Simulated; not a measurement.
# H4, PBE: a self-consistent calculation at fixed positions

Program: an electronic-structure code (development build), plane waves with its own PAW datasets. The cell is strained, with displaced atoms. It was generated, and needn't be a real material.

## Input

Lengths are in Å, energies in eV and positions fractional. Keys for the starting density, mixing and convergence are left out.

```yaml
crystal:
  lattice:
    - [-0.017027, 5.259837, 5.252091]
    - [7.849918, -2.588787, 2.559375]
    - [2.706614, 2.706722, -2.711363]
  atoms:
    - { symbol: H, position: [0.977048, 0.002089, 0.985189] }
    - { symbol: H, position: [0.994971, 0.53839, 0.553817] }
    - { symbol: H, position: [0.519328, 0.213564, 0.222965] }
    - { symbol: H, position: [0.521577, 0.757394, 0.819822] }
kpoints:
  mp_grid: { grid: [3, 2, 4], shift: [0.5, 0.5, 0.5] }
magnetization:
  spin_polarized: false
scf:
  occupations: { method: fermi_dirac }
  lower_state_search: "off"
hamiltonian:
  pseudopotentials: { kind: paw }
  xc: pbe
basis:
  ecutwfc: 420
```

## Result

- Free energy: -50.6497 eV per cell, -12.6624 eV per atom (its zero depends on the PAW datasets)
- Energy extrapolated to zero smearing: -50.4194 eV per cell
- Valence electrons: 4
- k-points at the start of the run: 12
- Spin: not polarised

Electrons near each atom are the smooth valence density's integral over a sphere (radii in Å: H 0.66). The spheres may overlap, only waves up to 11 Å⁻¹ are summed, and the values aren't ionic charges.

| Atom | Electrons |
|---|---|
| H 1 | 0.41 |
| H 2 | 0.41 |
| H 3 | 0.41 |
| H 4 | 0.41 |

Long-wave Fourier components of the smooth valence density, as its integral over the cell times exp(-iG·r), in electrons:

| h k l | d, Å | Re | Im |
|---|---|---|---|
| 0 1 0 | 8.512 | 0.28 | 0.23 |
| 1 0 0 | 7.433 | 0.01 | 0.40 |
| 1 -1 0 | 5.612 | -0.19 | -0.04 |
| 1 1 0 | 5.586 | -0.23 | 0.29 |
| 0 0 1 | 4.614 | 0.48 | 0.26 |
| 0 1 1 | 4.402 | 0.02 | -0.29 |
| 0 2 0 | 4.256 | 0.00 | -0.60 |
| 1 0 -1 | 3.921 | -0.35 | -0.21 |
| 1 0 1 | 3.919 | -0.39 | 0.47 |
| 1 -1 -1 | 3.792 | 2.36 | 0.32 |
| 1 1 1 | 3.783 | 2.35 | -0.40 |
| 0 1 -1 | 3.782 | 2.55 | 0.28 |
| 2 0 0 | 3.716 | 2.50 | -0.10 |
| 1 -2 0 | 3.701 | 2.36 | 0.05 |

This state isn't known to be the ground state.
